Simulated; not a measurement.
# NCH3, PBE: a self-consistent calculation at fixed positions

Program: an electronic-structure code (development build), plane waves with its own PAW datasets. The system is an isolated atom, molecule or cluster in a periodic box.

## Input

Lengths are in Å, energies in eV and positions fractional. Keys for the starting density, mixing and convergence are left out.

```yaml
crystal:
  lattice:
    - [12.15202, 0.0, 0.0]
    - [0.0, 11.768464, 0.0]
    - [0.0, 0.0, 12.003146]
  atoms:
    - { symbol: "N", position: [0.490643613, 0.459319054, 0.537413071] }
    - { symbol: C, position: [0.504346897, 0.521899095, 0.452964793] }
    - { symbol: H, position: [0.418858727, 0.432510111, 0.575946207] }
    - { symbol: H, position: [0.581141273, 0.542786226, 0.424053793] }
    - { symbol: H, position: [0.432606312, 0.567489889, 0.426054032] }
kpoints:
  mp_grid: { grid: [1, 1, 1], shift: [0.0, 0.0, 0.0] }
magnetization:
  spin_polarized: false
scf:
  occupations: { method: fermi_dirac }
  lower_state_search: "off"
hamiltonian:
  pseudopotentials: { kind: paw }
  xc: pbe
basis:
  ecutwfc: 420
```

## Result

- Free energy: -681.7308 eV per cell, -136.3462 eV per atom (its zero depends on the PAW datasets)
- Energy extrapolated to zero smearing: -681.7308 eV per cell
- Valence electrons: 12
- k-points at the start of the run: 1
- Spin: not polarised

Electrons near each atom are the smooth valence density's integral over a sphere (radii in Å: N 1.02, C 1.06, H 0.66). The spheres may overlap, only waves up to 11 Å⁻¹ are summed, and the values aren't ionic charges.

| Atom | Electrons |
|---|---|
| N 1 | 5.37 |
| C 2 | 4.87 |
| H 3 | 0.91 |
| H 4 | 0.96 |
| H 5 | 0.90 |

Long-wave Fourier components of the smooth valence density, as its integral over the cell times exp(-iG·r), in electrons:

| h k l | d, Å | Re | Im |
|---|---|---|---|
| 1 0 0 | 12.152 | -11.3 | -0.47 |
| 0 0 1 | 12.003 | -11.0 | -0.35 |
| 0 1 0 | 11.768 | -11.2 | -0.52 |
| 1 0 1 | 8.540 | 10.7 | 0.73 |
| 1 0 -1 | 8.540 | 10.2 | 0.13 |
| 1 1 0 | 8.454 | 10.4 | 0.94 |
| 1 -1 0 | 8.454 | 10.8 | -0.12 |
| 0 1 1 | 8.403 | 11.2 | 0.87 |
| 0 1 -1 | 8.403 | 9.45 | 0.18 |
| 1 1 1 | 6.912 | -10.7 | -1.28 |
| 1 1 -1 | 6.912 | -8.58 | -0.53 |
| 1 -1 1 | 6.912 | -9.36 | -0.07 |
| 1 -1 -1 | 6.912 | -10.5 | 0.36 |
| 2 0 0 | 6.076 | 9.60 | 0.83 |

This state isn't known to be the ground state.
